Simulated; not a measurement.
# I2Sb2Se4Mn2, a composed functional: a self-consistent calculation at fixed positions

Program: an electronic-structure code (development build), plane waves with its own PAW datasets. The cell is strained, with displaced atoms. It was generated, and needn't be a real material.

## Input

Lengths are in Å, energies in eV and positions fractional. Keys for the starting density, mixing and convergence are left out.

```yaml
crystal:
  lattice:
    - [0.004994, 4.053693, 0.029712]
    - [6.745586, -2.018606, -0.055913]
    - [0.289233, -0.074096, -10.080942]
  atoms:
    - { symbol: I, position: [0.303112, 0.716379, 0.921056] }
    - { symbol: I, position: [0.657475, 0.297559, 0.083815] }
    - { symbol: Sb, position: [0.224573, 0.558511, 0.323948] }
    - { symbol: Sb, position: [0.695484, 0.385467, 0.685904] }
    - { symbol: Se, position: [0.034376, 0.16719, 0.74618] }
    - { symbol: Se, position: [0.900908, 0.8401, 0.27354] }
    - { symbol: Se, position: [0.45469, 0.714647, 0.547479] }
    - { symbol: Se, position: [0.574024, 0.292887, 0.444312] }
    - { symbol: Mn, position: [0.033263, 0.986359, 0.491995] }
    - { symbol: Mn, position: [0.967675, 0.97896, 0.994978] }
kpoints:
  mp_grid: { grid: [5, 3, 2], shift: [0.5, 0.5, 0.0] }
magnetization:
  spin_polarized: false
scf:
  occupations: { method: fermi_dirac, width: 0.0363 }
  lower_state_search: "off"
hamiltonian:
  pseudopotentials: { kind: paw }
  xc: { exchange: pbe, correlation: lda }
basis:
  ecutwfc: 420
```

## Result

- Free energy: -58110.4127 eV per cell, -5811.0413 eV per atom (its zero depends on the PAW datasets)
- Energy extrapolated to zero smearing: -58110.3646 eV per cell
- Valence electrons: 158
- k-points at the start of the run: 16
- Spin: not polarised

Electrons near each atom are the smooth valence density's integral over a sphere (radii in Å: I 1.40, Sb 1.40, Se 1.40, Mn 1.40). The spheres may overlap, only waves up to 11 Å⁻¹ are summed, and the values aren't ionic charges.

| Atom | Electrons |
|---|---|
| I 1 | 15.11 |
| I 2 | 15.09 |
| Sb 3 | 12.98 |
| Sb 4 | 13.14 |
| Se 5 | 15.15 |
| Se 6 | 15.00 |
| Se 7 | 15.02 |
| Se 8 | 15.08 |
| Mn 9 | 14.12 |
| Mn 10 | 13.93 |

Long-wave Fourier components of the smooth valence density, as its integral over the cell times exp(-iG·r), in electrons:

| h k l | d, Å | Re | Im |
|---|---|---|---|
| 0 0 1 | 10.078 | -15.5 | -0.95 |
| 0 1 0 | 6.744 | 5.64 | -0.73 |
| 0 1 1 | 5.697 | 20.9 | 2.49 |
| 0 1 -1 | 5.517 | -5.50 | -1.67 |
| 0 0 2 | 5.039 | 19.8 | 7.07 |
| 0 1 2 | 4.106 | -3.51 | 9.55 |
| 0 1 -2 | 3.971 | 31.9 | 5.68 |
| 1 0 0 | 3.885 | 9.75 | 4.84 |
| 1 -1 0 | 3.879 | 12.5 | -1.58 |
| 1 -1 -1 | 3.650 | 2.20 | 4.00 |
| 1 0 -1 | 3.630 | 6.51 | 2.28 |
| 1 0 1 | 3.620 | 16.0 | 0.40 |
| 1 -1 1 | 3.591 | -22.1 | -0.94 |
| 0 2 0 | 3.372 | -20.8 | 11.2 |

This state isn't known to be the ground state.
